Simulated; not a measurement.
# ScRh3Si, PBEsol with spin-orbit coupling: a self-consistent calculation at fixed positions

Program: an electronic-structure code (development build), plane waves with its own PAW datasets. The cell is a known structure type with other elements put in, at an estimated volume. It was generated, and needn't be a real material.

## Input

Lengths are in Å, energies in eV and positions fractional. Keys for the starting density, mixing and convergence are left out.

```yaml
crystal:
  lattice:
    - [4.265546, 0.0, 0.0]
    - [0.0, 4.265546, 0.0]
    - [0.0, 0.0, 4.265546]
  atoms:
    - { symbol: Sc, position: [0.0, 0.0, 0.0] }
    - { symbol: Rh, position: [0.0, 0.5, 0.5], spin: 1, spin_axis: [0.0, 0.0, 1.0] }
    - { symbol: Rh, position: [0.5, 0.0, 0.5], spin: 1, spin_axis: [0.0, 0.0, 1.0] }
    - { symbol: Rh, position: [0.5, 0.5, 0.0], spin: 1, spin_axis: [0.0, 0.0, 1.0] }
    - { symbol: Si, position: [0.5, 0.5, 0.5] }
kpoints:
  mp_grid: { grid: [4, 4, 4], shift: [0.0, 0.0, 0.0] }
magnetization:
  noncollinear: true
  spin_orbit: true
scf:
  occupations: { method: fermi_dirac }
hamiltonian:
  pseudopotentials: { kind: paw_fr }
  xc: pbesol
basis:
  ecutwfc: 420
```

## Result

- Free energy: -21756.5105 eV per cell, -4351.3021 eV per atom (its zero depends on the PAW datasets)
- Energy extrapolated to zero smearing: -21756.4939 eV per cell
- Valence electrons: 66
- k-points at the start of the run: 18
- Spin: spinor wavefunctions, with every site's spin moment under 0.01 μB

Electrons near each atom are the smooth valence density's integral over a sphere (radii in Å: Sc 1.40, Rh 1.40, Si 1.40). The spheres may overlap, only waves up to 11 Å⁻¹ are summed, and the values aren't ionic charges.

| Atom | Electrons |
|---|---|
| Sc 1 | 9.37 |
| Rh 2 | 16.62 |
| Rh 3 | 16.62 |
| Rh 4 | 16.62 |
| Si 5 | 5.90 |

Long-wave Fourier components of the smooth valence density, as its integral over the cell times exp(-iG·r), in electrons:

| h k l | d, Å | Re | Im |
|---|---|---|---|
| 0 0 1 | 4.266 | -7.55 | 0.00 |
| 0 1 0 | 4.266 | -7.55 | 0.00 |
| 1 0 0 | 4.266 | -7.55 | 0.00 |
| 0 1 1 | 3.016 | -3.42 | 0.00 |
| 0 1 -1 | 3.016 | -3.42 | 0.00 |
| 1 0 1 | 3.016 | -3.42 | 0.00 |
| 1 0 -1 | 3.016 | -3.42 | 0.00 |
| 1 1 0 | 3.016 | -3.42 | 0.00 |
| 1 -1 0 | 3.016 | -3.42 | 0.00 |
| 1 1 1 | 2.463 | 31.0 | 0.00 |
| 1 1 -1 | 2.463 | 31.0 | 0.00 |
| 1 -1 1 | 2.463 | 31.0 | 0.00 |
| 1 -1 -1 | 2.463 | 31.0 | 0.00 |
| 0 0 2 | 2.133 | 26.5 | 0.00 |

This state isn't known to be the ground state.
